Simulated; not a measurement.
# Se4Pt2S, a composed functional: a self-consistent calculation at fixed positions

Program: an electronic-structure code (development build), plane waves with its own PAW datasets. The cell is a crystal's, with a point defect. It was generated, and needn't be a real material.

## Input

Lengths are in Å, energies in eV and positions fractional. Keys for the starting density, mixing and convergence are left out.

```yaml
crystal:
  lattice:
    - [3.92123, -0.299946, -5.460598]
    - [-1.984241, 3.348202, 0.174957]
    - [3.965891, 0.271167, 5.493689]
  atoms:
    - { symbol: Se, position: [0.020182, 0.668755, 0.273619] }
    - { symbol: Se, position: [0.519078, 0.671909, 0.801796] }
    - { symbol: Se, position: [0.467116, 0.360133, 0.180265] }
    - { symbol: Se, position: [0.996188, 0.35871, 0.740219] }
    - { symbol: Pt, position: [0.994613, 0.98485, 0.001217] }
    - { symbol: Pt, position: [0.513409, 0.983106, 0.510759] }
    - { symbol: S, position: [0.193782, 0.97423, 0.732298] }
kpoints:
  mp_grid: { grid: [2, 4, 2], shift: [0, 0, 0] }
magnetization:
  spin_polarized: false
scf:
  occupations: { method: fermi_dirac }
hamiltonian:
  pseudopotentials: { kind: paw }
  xc:
    exchange: pbe
    correlation: pbe
    exx: { coeff: 0.271, omega: 0.137 }
basis:
  ecutwfc: 420
```

## Result

The hybrid ran on the mesh above. Its free energy and density were then corrected to a 3×5×3 mesh, by adding the change that a PBE run showed between the two meshes.

- Free energy: -47832.9208 eV per cell, -6833.2744 eV per atom (its zero depends on the PAW datasets)
- Valence electrons: 106
- k-points at the start of the run: 12
- Spin: not polarised

Electrons near each atom are the smooth valence density's integral over a sphere (radii in Å: Se 1.40, Pt 1.40, S 1.32). The spheres may overlap, only waves up to 11 Å⁻¹ are summed, and the values aren't ionic charges.

| Atom | Electrons |
|---|---|
| Se 1 | 14.91 |
| Se 2 | 14.91 |
| Se 3 | 14.81 |
| Se 4 | 15.21 |
| Pt 5 | 17.06 |
| Pt 6 | 16.75 |
| S 7 | 5.43 |

Long-wave Fourier components of the smooth valence density, as its integral over the cell times exp(-iG·r), in electrons:

| h k l | d, Å | Re | Im |
|---|---|---|---|
| 0 0 1 | 5.912 | 7.09 | 6.26 |
| 1 0 0 | 5.593 | 1.84 | -5.14 |
| 1 0 -1 | 5.453 | 19.2 | -0.59 |
| 1 -1 0 | 3.763 | 2.21 | 0.16 |
| 0 1 -1 | 3.557 | -4.61 | -5.41 |
| 1 -1 1 | 3.404 | 0.38 | -4.78 |
| 1 0 1 | 3.380 | 10.4 | -1.00 |
| 0 1 0 | 3.327 | 0.84 | 5.30 |
| 1 0 -2 | 3.288 | -4.17 | 0.69 |
| 2 0 -1 | 3.122 | 0.76 | 4.13 |
| 1 -1 -1 | 2.985 | 56.9 | 1.05 |
| 0 0 2 | 2.956 | -17.4 | -2.11 |
| 2 -1 0 | 2.951 | -12.4 | -7.42 |
| 0 1 -2 | 2.829 | 52.6 | -0.49 |

This state isn't known to be the ground state.
